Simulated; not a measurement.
# Fe2F6Cs2, PBE +U: a self-consistent calculation at fixed positions

Program: an electronic-structure code (development build), plane waves with its own PAW datasets. The cell is a known structure type with other elements put in, at an estimated volume. It was generated, and needn't be a real material.

## Input

Lengths are in Å, energies in eV and positions fractional. Keys for the starting density, mixing and convergence are left out.

```yaml
crystal:
  lattice:
    - [0.0, 4.12538858, 4.12538858]
    - [4.12538858, 0.0, 4.12538858]
    - [4.12538858, 4.12538858, 0.0]
  symmetry: { detect: false, time_reversal: true }
  atoms:
    - { symbol: Fe, position: [0.0, 0.0, 0.0], spin: 4.0 }
    - { symbol: Fe, position: [0.5, 0.5, 0.5], spin: -4.0 }
    - { symbol: F, position: [0.75, 0.25, 0.25] }
    - { symbol: F, position: [0.25, 0.75, 0.75] }
    - { symbol: F, position: [0.25, 0.75, 0.25] }
    - { symbol: F, position: [0.75, 0.25, 0.75] }
    - { symbol: F, position: [0.25, 0.25, 0.75] }
    - { symbol: F, position: [0.75, 0.75, 0.25] }
    - { symbol: Cs, position: [0.25, 0.25, 0.25] }
    - { symbol: Cs, position: [0.75, 0.75, 0.75] }
kpoints:
  mp_grid: { grid: [4, 4, 4], shift: [0.0, 0.0, 0.0] }
magnetization:
  spin_polarized: true
scf:
  occupations: { method: fermi_dirac, width: 0.092 }
hamiltonian:
  pseudopotentials: { kind: paw }
  xc: pbe
  hubbard:
    projectors: all-electron-ortho-atomic
    sites: [{ species: Fe, l: d, u_eff: 2.55 }]
basis:
  ecutwfc: 420
```

## Result

- Free energy: -25156.8964 eV per cell, -2515.6896 eV per atom (its zero depends on the PAW datasets)
- Energy extrapolated to zero smearing: -25156.8964 eV per cell
- Valence electrons: 92
- k-points at the start of the run: 36
- Spin: collinear
- Total spin moment of the cell: about 0.0 μB

Electrons near each atom are the smooth valence density's integral over a sphere (radii in Å: Fe 1.40, F 0.96, Cs 1.40). The spheres may overlap, only waves up to 11 Å⁻¹ are summed, and the values aren't ionic charges. The spin moments are the program's own, from other spheres that don't overlap.

| Atom | Electrons | Spin moment, μB |
|---|---|---|
| Fe 1 | 15.43 | 3.40 |
| Fe 2 | 15.44 | -3.40 |
| F 3 | 6.74 | 0.01 |
| F 4 | 6.74 | 0.01 |
| F 5 | 6.74 | 0.00 |
| F 6 | 6.74 | 0.00 |
| F 7 | 6.74 | -0.01 |
| F 8 | 6.74 | -0.01 |
| Cs 9 | 6.78 | 0.00 |
| Cs 10 | 6.78 | 0.00 |

Long-wave Fourier components of the smooth valence density, as its integral over the cell times exp(-iG·r), in electrons:

| h k l | d, Å | Re | Im |
|---|---|---|---|
| 0 0 1 | 4.764 | -0.03 | 0.00 |
| 1 0 0 | 4.764 | 0.03 | 0.00 |
| 0 1 1 | 4.125 | 28.5 | 0.00 |
| 1 0 1 | 4.125 | 28.5 | 0.00 |
| 1 1 0 | 4.125 | 28.5 | 0.00 |
| 0 1 -1 | 2.917 | 17.1 | 0.00 |
| 1 0 -1 | 2.917 | 17.0 | 0.00 |
| 1 1 2 | 2.917 | 16.9 | 0.00 |
| 1 2 1 | 2.917 | 17.1 | 0.00 |
| 1 -1 0 | 2.917 | 17.1 | 0.00 |
| 2 1 1 | 2.917 | 17.0 | 0.00 |
| 0 1 2 | 2.488 | 0.03 | 0.00 |
| 0 2 1 | 2.488 | 0.14 | 0.00 |
| 1 0 2 | 2.488 | -0.11 | 0.00 |

This state isn't known to be the ground state.
